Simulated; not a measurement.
# O4CaInLi2, r2SCAN: a self-consistent calculation at fixed positions

Program: an electronic-structure code (development build), plane waves with its own PAW datasets. The cell is a known structure type with other elements put in, at an estimated volume. It was generated, and needn't be a real material.

## Input

Lengths are in Å, energies in eV and positions fractional. Keys for the starting density, mixing and convergence are left out.

```yaml
crystal:
  lattice:
    - [-2.620412, 2.620412, 3.361528]
    - [2.620412, -2.620412, 3.361528]
    - [2.620412, 2.620412, -3.361528]
  atoms:
    - { symbol: O, position: [0.348, 0.348, 0.398] }
    - { symbol: O, position: [0.652, 0.05, 0.0] }
    - { symbol: O, position: [0.95, 0.95, 0.602] }
    - { symbol: O, position: [0.05, 0.652, 0.0] }
    - { symbol: Ca, position: [0.5, 0.5, 0.0] }
    - { symbol: In, position: [0.0, 0.0, 0.0] }
    - { symbol: Li, position: [0.75, 0.25, 0.5] }
    - { symbol: Li, position: [0.25, 0.75, 0.5] }
kpoints:
  mp_grid: { grid: [4, 4, 5], shift: [0.5, 0.5, 0.5] }
magnetization:
  spin_polarized: false
scf:
  occupations: { method: cold, width: 0.1878 }
  lower_state_search: "off"
hamiltonian:
  pseudopotentials: { kind: paw }
  xc: r2scan
basis:
  ecutwfc: 500
```

## Result

- Free energy: -10119.4981 eV per cell, -1264.9373 eV per atom (its zero depends on the PAW datasets)
- Energy extrapolated to zero smearing: -10119.5005 eV per cell
- Valence electrons: 53
- k-points at the start of the run: 26
- Spin: not polarised

Electrons near each atom are the smooth valence density's integral over a sphere (radii in Å: O 0.95, Ca 1.40, In 1.40, Li 1.40). The spheres may overlap, only waves up to 11 Å⁻¹ are summed, and the values aren't ionic charges.

| Atom | Electrons |
|---|---|
| O 1 | 5.80 |
| O 2 | 5.80 |
| O 3 | 5.80 |
| O 4 | 5.80 |
| Ca 5 | 8.43 |
| In 6 | 13.69 |
| Li 7 | 3.49 |
| Li 8 | 3.49 |

Long-wave Fourier components of the smooth valence density, as its integral over the cell times exp(-iG·r), in electrons:

| h k l | d, Å | Re | Im |
|---|---|---|---|
| 1 0 0 | 4.133 | 6.32 | 0.00 |
| 0 1 0 | 4.133 | 6.32 | 0.00 |
| 0 1 -1 | 4.133 | 6.32 | 0.00 |
| 1 0 -1 | 4.133 | 6.32 | 0.00 |
| 0 0 1 | 3.706 | 13.2 | 0.00 |
| 1 -1 0 | 3.706 | 13.2 | 0.00 |
| 1 1 -1 | 3.361 | 4.44 | 0.00 |
| 1 -1 1 | 2.620 | 1.84 | 0.00 |
| 1 -1 -1 | 2.620 | 1.84 | 0.00 |
| 0 2 -1 | 2.490 | 14.1 | -13.7 |
| 1 1 0 | 2.490 | 14.1 | 13.7 |
| 1 1 -2 | 2.490 | 14.1 | 13.7 |
| 2 0 -1 | 2.490 | 14.1 | -13.7 |
| 0 1 1 | 2.213 | -0.67 | 6.34 |

This state isn't known to be the ground state.
